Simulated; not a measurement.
# Sr2NBr, a composed functional: a self-consistent calculation at fixed positions

Program: an electronic-structure code (development build), plane waves with its own PAW datasets. The cell is strained, with displaced atoms. It was generated, and needn't be a real material.

## Input

Lengths are in Å, energies in eV and positions fractional. Keys for the starting density, mixing and convergence are left out.

```yaml
crystal:
  lattice:
    - [3.9537, 0.027706, 0.031817]
    - [-1.952856, 3.345339, 0.012573]
    - [0.042902, -2.178579, 6.849837]
  atoms:
    - { symbol: Sr, position: [0.265988, 0.412314, 0.691795] }
    - { symbol: Sr, position: [0.756323, 0.512579, 0.309639] }
    - { symbol: "N", position: [0.479417, 0.034367, 0.515401] }
    - { symbol: Br, position: [0.90288, 0.954925, 0.029801] }
kpoints:
  mp_grid: { grid: [3, 3, 2], shift: [0, 0, 0] }
magnetization:
  spin_polarized: false
scf:
  occupations: { method: fermi_dirac, width: 0.0328 }
hamiltonian:
  pseudopotentials: { kind: paw }
  xc: { preset: r2scan0, exx: 0.392 }
basis:
  ecutwfc: 500
```

## Result

The hybrid ran on the mesh above. Its free energy and density were then corrected to a 5×6×3 mesh, by adding the change that an r2SCAN run showed between the two meshes.

- Free energy: -10290.9277 eV per cell, -2572.7319 eV per atom (its zero depends on the PAW datasets)
- Valence electrons: 32
- k-points at the start of the run: 10
- Spin: not polarised

Electrons near each atom are the smooth valence density's integral over a sphere (radii in Å: Sr 1.40, N 1.02, Br 1.40). The spheres may overlap, only waves up to 11 Å⁻¹ are summed, and the values aren't ionic charges.

| Atom | Electrons |
|---|---|
| Sr 1 | 8.27 |
| Sr 2 | 8.16 |
| N 3 | 4.80 |
| Br 4 | 6.26 |

Long-wave Fourier components of the smooth valence density, as the integral over the cell of the density times exp(-iG·r), in electrons:

| h k l | d, Å | Re | Im |
|---|---|---|---|
| 0 0 1 | 6.867 | -5.16 | -0.59 |
| 0 0 2 | 3.434 | -0.66 | -2.05 |
| 1 0 0 | 3.394 | -1.43 | 1.54 |
| 1 -1 0 | 3.338 | 2.84 | -1.28 |
| 0 1 -1 | 3.306 | -0.36 | 2.21 |
| 1 0 -1 | 3.230 | -3.28 | 3.86 |
| 1 -1 1 | 3.222 | -2.63 | 4.47 |
| 0 1 0 | 3.209 | -2.43 | -2.12 |
| 1 0 1 | 2.884 | 14.4 | 0.63 |
| 1 -1 -1 | 2.822 | 11.7 | 0.89 |
| 0 1 -2 | 2.791 | 13.0 | 3.32 |
| 0 1 1 | 2.626 | 4.02 | 2.24 |
| 1 -1 2 | 2.623 | 1.95 | -1.50 |
| 1 0 -2 | 2.606 | 3.61 | 0.52 |

This state isn't known to be the ground state.
